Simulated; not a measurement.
# O8Re2Bi2, PBE: a self-consistent calculation at fixed positions

Program: an electronic-structure code (development build), plane waves with its own PAW datasets. The cell is strained, with displaced atoms. It was generated, and needn't be a real material.

## Input

Lengths are in Å, energies in eV and positions fractional. Keys for the starting density, mixing and convergence are left out.

```yaml
crystal:
  lattice:
    - [3.89784, 0.008018, 0.003082]
    - [1.933346, -7.523275, 0.027421]
    - [-0.004443, 0.019206, -5.632146]
  atoms:
    - { symbol: O, position: [0.190138, 0.618705, 0.5167] }
    - { symbol: O, position: [0.798302, 0.380963, 0.000562] }
    - { symbol: O, position: [0.799564, 0.367539, 0.472776] }
    - { symbol: O, position: [0.207976, 0.62817, 0.986777] }
    - { symbol: Re, position: [0.116506, 0.8274, 0.752558] }
    - { symbol: Re, position: [0.916682, 0.179044, 0.243202] }
    - { symbol: Bi, position: [0.309677, 0.357267, 0.760056] }
    - { symbol: Bi, position: [0.68101, 0.608334, 0.26194] }
    - { symbol: O, position: [0.597058, 0.815494, 0.763571] }
    - { symbol: O, position: [0.36447, 0.189385, 0.268765] }
    - { symbol: O, position: [0.020755, 0.016406, 0.014449] }
    - { symbol: O, position: [0.995002, 0.002905, 0.489417] }
kpoints:
  mp_grid: { grid: [5, 3, 3], shift: [0.0, 0.0, 0.0] }
magnetization:
  spin_polarized: false
scf:
  occupations: { method: fermi_dirac }
  lower_state_search: "off"
hamiltonian:
  pseudopotentials: { kind: paw }
  xc: pbe
basis:
  ecutwfc: 420
```

## Result

- Free energy: -51065.1103 eV per cell, -4255.4259 eV per atom (its zero depends on the PAW datasets)
- Energy extrapolated to zero smearing: -51065.0525 eV per cell
- Valence electrons: 108
- k-points at the start of the run: 23
- Spin: not polarised

Electrons near each atom are the smooth valence density's integral over a sphere (radii in Å: O 0.95, Re 1.40, Bi 1.40). The spheres may overlap, only waves up to 11 Å⁻¹ are summed, and the values aren't ionic charges.

| Atom | Electrons |
|---|---|
| O 1 | 5.66 |
| O 2 | 5.72 |
| O 3 | 5.78 |
| O 4 | 5.68 |
| Re 5 | 14.13 |
| Re 6 | 14.97 |
| Bi 7 | 12.55 |
| Bi 8 | 12.68 |
| O 9 | 5.74 |
| O 10 | 5.81 |
| O 11 | 5.79 |
| O 12 | 5.70 |

Long-wave Fourier components of the smooth valence density, as its integral over the cell times exp(-iG·r), in electrons:

| h k l | d, Å | Re | Im |
|---|---|---|---|
| 0 1 0 | 7.527 | -6.82 | -3.04 |
| 0 0 1 | 5.632 | 0.44 | -0.73 |
| 0 1 -1 | 4.524 | 15.9 | -1.51 |
| 0 1 1 | 4.495 | -15.4 | 1.03 |
| 1 0 0 | 3.777 | 17.0 | -3.25 |
| 1 1 0 | 3.770 | 20.1 | -5.09 |
| 0 2 0 | 3.764 | -8.80 | -0.63 |
| 0 2 -1 | 3.139 | 34.0 | 4.20 |
| 1 1 -1 | 3.137 | 21.1 | 0.23 |
| 1 0 1 | 3.137 | 20.3 | -3.18 |
| 1 0 -1 | 3.137 | -20.3 | 0.91 |
| 1 1 1 | 3.128 | -19.5 | -2.57 |
| 0 2 1 | 3.119 | -34.5 | -2.48 |
| 1 -1 0 | 3.084 | 8.06 | -0.46 |

This state isn't known to be the ground state.
